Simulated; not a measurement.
# Cu2SN2, a composed functional: a self-consistent calculation at fixed positions

Program: an electronic-structure code (development build), plane waves with its own PAW datasets. The cell is a known structure type with other elements put in, at an estimated volume. It was generated, and needn't be a real material.

## Input

Lengths are in Å, energies in eV and positions fractional. Keys for the starting density, mixing and convergence are left out.

```yaml
crystal:
  lattice:
    - [1.755219, 3.040127, 0.0]
    - [-1.755219, 3.040127, 0.0]
    - [0.0, 0.0, 6.243809]
  atoms:
    - { symbol: Cu, position: [0.6667, 0.6666, 0.2793], spin: 1.0 }
    - { symbol: Cu, position: [0.3333, 0.3334, 0.7207], spin: 1.0 }
    - { symbol: S, position: [0.0, 0.0, 0.0], spin: 0.0 }
    - { symbol: "N", position: [0.6667, 0.6666, 0.6287], spin: 0.0 }
    - { symbol: "N", position: [0.3333, 0.3334, 0.3713], spin: 0.0 }
kpoints:
  mp_grid: { grid: [6, 6, 3], shift: [0, 0, 0] }
magnetization:
  spin_polarized: true
scf:
  occupations: { method: fermi_dirac }
hamiltonian:
  pseudopotentials: { kind: paw }
  xc:
    exchange: pbe
    correlation: pbe
    exx: [{ coeff: 0.317, omega: 0.411 }, { coeff: 0.086 }]
basis:
  ecutwfc: 420
```

## Result

- Free energy: -14910.1007 eV per cell, -2982.0201 eV per atom (its zero depends on the PAW datasets)
- Energy extrapolated to zero smearing: -14910.0890 eV per cell
- Valence electrons: 54
- k-points at the start of the run: 34
- Spin: collinear
- Total spin moment of the cell: about 0.0 μB

Electrons near each atom are the smooth valence density's integral over a sphere (radii in Å: Cu 1.40, S 1.32, N 1.02). The spheres may overlap, only waves up to 11 Å⁻¹ are summed, and the values aren't ionic charges. The spin moments are the program's own, from other spheres that don't overlap.

| Atom | Electrons | Spin moment, μB |
|---|---|---|
| Cu 1 | 18.64 | 0.34 |
| Cu 2 | 18.64 | -0.34 |
| S 3 | 5.08 | 0.00 |
| N 4 | 4.43 | -1.21 |
| N 5 | 4.43 | 1.21 |

Long-wave Fourier components of the smooth valence density, as its integral over the cell times exp(-iG·r), in electrons:

| h k l | d, Å | Re | Im |
|---|---|---|---|
| 0 0 1 | 6.244 | -7.73 | 0.00 |
| 0 0 2 | 3.122 | -25.1 | 0.00 |
| 0 1 0 | 3.040 | -15.3 | 0.00 |
| 1 1 0 | 3.040 | -15.3 | 0.00 |
| 1 0 0 | 3.040 | -15.3 | 0.00 |
| 0 1 1 | 2.733 | 26.7 | 0.00 |
| 0 1 -1 | 2.733 | -13.2 | 0.00 |
| 1 1 1 | 2.733 | -13.2 | 0.00 |
| 1 1 -1 | 2.733 | 26.7 | 0.00 |
| 1 0 1 | 2.733 | 26.7 | 0.00 |
| 1 0 -1 | 2.733 | -13.2 | 0.00 |
| 0 1 2 | 2.178 | 8.83 | 0.00 |
| 0 1 -2 | 2.178 | 16.3 | 0.00 |
| 1 1 2 | 2.178 | 16.3 | 0.00 |

This state isn't known to be the ground state.
